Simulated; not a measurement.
# TlBiPt2, a composed functional: a self-consistent calculation at fixed positions

Program: an electronic-structure code (development build), plane waves with its own PAW datasets. The cell is a known structure type with other elements put in, at an estimated volume. It was generated, and needn't be a real material.

## Input

Lengths are in Å, energies in eV and positions fractional. Keys for the starting density, mixing and convergence are left out.

```yaml
crystal:
  lattice:
    - [1.989323, 3.445603, 0.0]
    - [-1.989323, 3.445603, 0.0]
    - [0.0, -2.297069, 7.067808]
  atoms:
    - { symbol: Tl, position: [0.5, 0.5, 0.5] }
    - { symbol: Bi, position: [0.0, 0.0, 0.0] }
    - { symbol: Pt, position: [0.2624, 0.2624, 0.7872] }
    - { symbol: Pt, position: [0.7376, 0.7376, 0.2128] }
kpoints:
  mp_grid: { grid: [5, 5, 3], shift: [0.5, 0.5, 0.0] }
magnetization:
  spin_polarized: false
scf:
  occupations: { method: fermi_dirac }
  lower_state_search: "off"
hamiltonian:
  pseudopotentials: { kind: paw }
  xc: { exchange: b88, correlation: lyp }
basis:
  ecutwfc: 420
```

## Result

- Free energy: -48995.5047 eV per cell, -12248.8762 eV per atom (its zero depends on the PAW datasets)
- Energy extrapolated to zero smearing: -48995.4672 eV per cell
- Valence electrons: 64
- k-points at the start of the run: 24
- Spin: not polarised

Electrons near each atom are the smooth valence density's integral over a sphere (radii in Å: Tl 1.40, Bi 1.40, Pt 1.40). The spheres may overlap, only waves up to 11 Å⁻¹ are summed, and the values aren't ionic charges.

| Atom | Electrons |
|---|---|
| Tl 1 | 11.22 |
| Bi 2 | 12.97 |
| Pt 3 | 16.97 |
| Pt 4 | 16.97 |

Long-wave Fourier components of the smooth valence density, as its integral over the cell times exp(-iG·r), in electrons:

| h k l | d, Å | Re | Im |
|---|---|---|---|
| 0 0 1 | 7.068 | 9.26 | 0.00 |
| 0 0 2 | 3.534 | -4.99 | 0.00 |
| 0 1 0 | 3.401 | -0.80 | 0.00 |
| 1 1 -1 | 3.401 | -0.81 | 0.00 |
| 1 0 0 | 3.401 | -0.80 | 0.00 |
| 0 1 -1 | 3.277 | -7.13 | 0.00 |
| 1 1 0 | 3.277 | -7.12 | 0.00 |
| 1 0 -1 | 3.277 | -7.13 | 0.00 |
| 0 1 1 | 2.889 | 34.1 | 0.00 |
| 1 1 -2 | 2.889 | 34.1 | 0.00 |
| 1 0 1 | 2.889 | 34.1 | 0.00 |
| 0 1 -2 | 2.674 | -6.56 | 0.00 |
| 1 0 -2 | 2.674 | -6.56 | 0.00 |
| 1 1 1 | 2.674 | -6.57 | 0.00 |

This state isn't known to be the ground state.
